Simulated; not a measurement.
# Bi2Y6Ag, PBE: a self-consistent calculation at fixed positions

Program: an electronic-structure code (development build), plane waves with its own PAW datasets. The cell is a slab in vacuum. It was generated, and needn't be a real material.

## Input

Lengths are in Å, energies in eV and positions fractional. Keys for the starting density, mixing and convergence are left out.

```yaml
crystal:
  lattice:
    - [4.147429, 0.0, 0.0]
    - [-0.127076, -8.518475, 0.0]
    - [0.0, 0.0, 22.92807598]
  atoms:
    - { symbol: Bi, position: [0.448352, 0.769564, 0.60083861] }
    - { symbol: Bi, position: [0.464967, 0.768935, 0.39720968] }
    - { symbol: "Y", position: [0.554138, 0.183012, 0.57856374] }
    - { symbol: "Y", position: [0.495985, 0.11561, 0.42220701] }
    - { symbol: "Y", position: [0.539274, 0.492535, 0.49403189] }
    - { symbol: "Y", position: [0.938964, 0.488621, 0.37072452] }
    - { symbol: "Y", position: [0.00576, 0.47647, 0.62927548] }
    - { symbol: "Y", position: [0.982159, 0.892952, 0.49938548] }
    - { symbol: Ag, position: [0.947207, 0.259558, 0.49280125] }
kpoints:
  mp_grid: { grid: [4, 2, 1], shift: [0.0, 0.0, 0.0] }
magnetization:
  spin_polarized: false
scf:
  occupations: { method: fermi_dirac }
  lower_state_search: "off"
hamiltonian:
  pseudopotentials: { kind: paw }
  xc: pbe
efield:
  axis: 3
  dipole_correction: true
basis:
  ecutwfc: 420
```

## Result

- Free energy: -55474.8096 eV per cell, -6163.8677 eV per atom (its zero depends on the PAW datasets)
- Energy extrapolated to zero smearing: -55474.5763 eV per cell
- Valence electrons: 115
- k-points at the start of the run: 6
- Spin: not polarised

Electrons near each atom are the smooth valence density's integral over a sphere (radii in Å: Bi 1.40, Y 1.40, Ag 1.40). The spheres may overlap, only waves up to 11 Å⁻¹ are summed, and the values aren't ionic charges.

| Atom | Electrons |
|---|---|
| Bi 1 | 12.91 |
| Bi 2 | 13.01 |
| Y 3 | 8.90 |
| Y 4 | 8.91 |
| Y 5 | 8.93 |
| Y 6 | 8.76 |
| Y 7 | 8.76 |
| Y 8 | 8.84 |
| Ag 9 | 18.36 |

Long-wave Fourier components of the smooth valence density, as its integral over the cell times exp(-iG·r), in electrons:

| h k l | d, Å | Re | Im |
|---|---|---|---|
| 0 0 1 | 22.928 | -98.2 | -1.39 |
| 0 0 2 | 11.464 | 57.7 | 2.55 |
| 0 1 0 | 8.518 | -7.86 | -2.58 |
| 0 1 1 | 7.985 | 4.92 | 4.43 |
| 0 1 -1 | 7.985 | 2.84 | 6.54 |
| 0 0 3 | 7.643 | -15.0 | -3.42 |
| 0 1 2 | 6.838 | 3.35 | -10.9 |
| 0 1 -2 | 6.838 | 5.74 | -14.4 |
| 0 0 4 | 5.732 | -10.6 | 4.07 |
| 0 1 3 | 5.689 | -9.81 | 18.3 |
| 0 1 -3 | 5.689 | -10.1 | 21.9 |
| 0 1 4 | 4.756 | 9.03 | -22.6 |
| 0 1 -4 | 4.756 | 5.79 | -25.0 |
| 0 0 5 | 4.586 | 13.1 | -4.66 |

This state isn't known to be the ground state.
